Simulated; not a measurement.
# AsMn2Rb2, PBE: a self-consistent calculation at fixed positions

Program: an electronic-structure code (development build), plane waves with its own PAW datasets. The cell is a crystal's, with a point defect. It was generated, and needn't be a real material.

## Input

Lengths are in Å, energies in eV and positions fractional. Keys for the starting density, mixing and convergence are left out.

```yaml
crystal:
  lattice:
    - [4.357038, -0.026237, -0.057874]
    - [-0.026237, 4.327521, 0.003265]
    - [-0.106067, 0.005983, 7.79307]
  atoms:
    - { symbol: As, position: [0.011987, 0.503911, 0.192033] }
    - { symbol: Mn, position: [0.01653, 0.996222, 0.999499], spin: 4.5, spin_axis: [1.0, 0.0, 0.0] }
    - { symbol: Mn, position: [0.496133, 0.500126, 0.002019], spin: 4.5, spin_axis: [-0.5, 0.86602, 0.0] }
    - { symbol: Rb, position: [0.005311, 0.502452, 0.634034] }
    - { symbol: Rb, position: [0.512249, 0.006079, 0.369204] }
kpoints:
  mp_grid: { grid: [4, 4, 3], shift: [0.5, 0.0, 0.5] }
magnetization:
  noncollinear: true
  spin_orbit: false
scf:
  occupations: { method: methfessel_paxton, width: 0.2302 }
hamiltonian:
  pseudopotentials: { kind: paw }
  xc: pbe
basis:
  ecutwfc: 420
```

## Result

- Free energy: -19186.8400 eV per cell, -3837.3680 eV per atom (its zero depends on the PAW datasets)
- Energy extrapolated to zero smearing: -19186.8422 eV per cell
- Valence electrons: 63
- k-points at the start of the run: 24
- Spin: spinor wavefunctions
- Total spin moment of the cell: about (0.1, -0.1, 0.0) μB

Electrons near each atom are the smooth valence density's integral over a sphere (radii in Å: As 1.40, Mn 1.40, Rb 1.40). The spheres may overlap, only waves up to 11 Å⁻¹ are summed, and the values aren't ionic charges. The spin moments are the program's own, under a smooth weight round each atom that overlaps its neighbours', so an atom can show some of a neighbour's spin and they needn't add up to the total.

| Atom | Electrons | Spin moment (x, y, z), μB |
|---|---|---|
| As 1 | 14.17 | 0.01, 0.00, 0.00 |
| Mn 2 | 13.91 | 3.30, -1.87, 0.00 |
| Mn 3 | 13.92 | -3.25, 1.85, 0.00 |
| Rb 4 | 7.48 | 0.00, 0.00, 0.00 |
| Rb 5 | 7.51 | 0.00, 0.00, 0.00 |

Long-wave Fourier components of the smooth valence density, as its integral over the cell times exp(-iG·r), in electrons:

| h k l | d, Å | Re | Im |
|---|---|---|---|
| 0 0 1 | 7.791 | 22.8 | -13.2 |
| 1 0 0 | 4.356 | 12.1 | -2.25 |
| 0 1 0 | 4.327 | -12.2 | 0.47 |
| 0 0 2 | 3.896 | 13.6 | -7.78 |
| 1 0 -1 | 3.846 | 4.44 | 0.83 |
| 0 1 1 | 3.785 | -4.05 | 3.71 |
| 0 1 -1 | 3.781 | -4.16 | -2.76 |
| 1 0 1 | 3.759 | 3.62 | -4.82 |
| 1 -1 0 | 3.088 | 1.80 | -0.29 |
| 1 1 0 | 3.051 | 1.98 | 1.14 |
| 1 0 -2 | 2.943 | -6.67 | 13.6 |
| 0 1 2 | 2.897 | 7.86 | 14.8 |
| 0 1 -2 | 2.893 | 7.10 | -14.6 |
| 1 -1 -1 | 2.891 | 21.4 | -9.96 |

This state isn't known to be the ground state.
